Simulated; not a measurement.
# HgS4Cd, PBE with spin-orbit coupling: a self-consistent calculation at fixed positions

Program: an electronic-structure code (development build), plane waves with its own PAW datasets. The cell is strained, with displaced atoms. It was generated, and needn't be a real material.

## Input

Lengths are in Å, energies in eV and positions fractional. Keys for the starting density, mixing and convergence are left out.

```yaml
crystal:
  lattice:
    - [-0.006074, -0.087164, 4.157905]
    - [5.48471, -5.542081, 2.186448]
    - [5.715856, 5.767152, -2.202552]
  atoms:
    - { symbol: Hg, position: [0.045582, 0.968553, 0.037213] }
    - { symbol: S, position: [0.440467, 0.002371, 0.320184] }
    - { symbol: S, position: [0.587226, 0.298306, 0.016323] }
    - { symbol: S, position: [0.116145, 0.958056, 0.736436] }
    - { symbol: S, position: [0.864697, 0.733545, 0.96506] }
    - { symbol: Cd, position: [0.716507, 0.525239, 0.514948] }
kpoints:
  mp_grid: { grid: [5, 3, 3], shift: [0.0, 0.0, 0.5] }
magnetization:
  noncollinear: true
  spin_orbit: true
scf:
  occupations: { method: fermi_dirac }
hamiltonian:
  pseudopotentials: { kind: paw_fr }
  xc: pbe
basis:
  ecutwfc: 420
```

## Result

- Free energy: -25711.3749 eV per cell, -4285.2291 eV per atom (its zero depends on the PAW datasets)
- Energy extrapolated to zero smearing: -25711.1382 eV per cell
- Valence electrons: 64
- k-points at the start of the run: 23
- Spin: spinor wavefunctions, with every site's spin moment under 0.01 μB

Electrons near each atom are the smooth valence density's integral over a sphere (radii in Å: Hg 1.40, S 1.32, Cd 1.40). The spheres may overlap, only waves up to 11 Å⁻¹ are summed, and the values aren't ionic charges.

| Atom | Electrons |
|---|---|
| Hg 1 | 18.65 |
| S 2 | 4.89 |
| S 3 | 4.81 |
| S 4 | 4.83 |
| S 5 | 5.09 |
| Cd 6 | 18.45 |

Long-wave Fourier components of the smooth valence density, as its integral over the cell times exp(-iG·r), in electrons:

| h k l | d, Å | Re | Im |
|---|---|---|---|
| 0 0 1 | 8.084 | 7.27 | -1.46 |
| 0 1 0 | 7.766 | 8.04 | 8.01 |
| 0 1 -1 | 5.604 | 31.4 | 5.72 |
| 0 1 1 | 5.597 | 26.8 | -4.72 |
| 0 0 2 | 4.042 | 29.7 | -6.59 |
| 1 1 -1 | 3.950 | 13.3 | 17.3 |
| 1 0 -1 | 3.898 | 19.0 | -16.8 |
| 1 1 0 | 3.893 | 15.1 | -15.2 |
| 0 2 0 | 3.883 | 28.4 | 3.90 |
| 1 0 0 | 3.845 | 9.49 | 11.8 |
| 0 1 -2 | 3.587 | -8.48 | 5.27 |
| 0 1 2 | 3.583 | -8.66 | 2.46 |
| 0 2 -1 | 3.502 | -9.06 | 13.1 |
| 0 2 1 | 3.498 | -8.25 | 8.61 |

A later search on this cell and these settings reached a state 64 meV per atom lower, so the state above isn't the ground state.
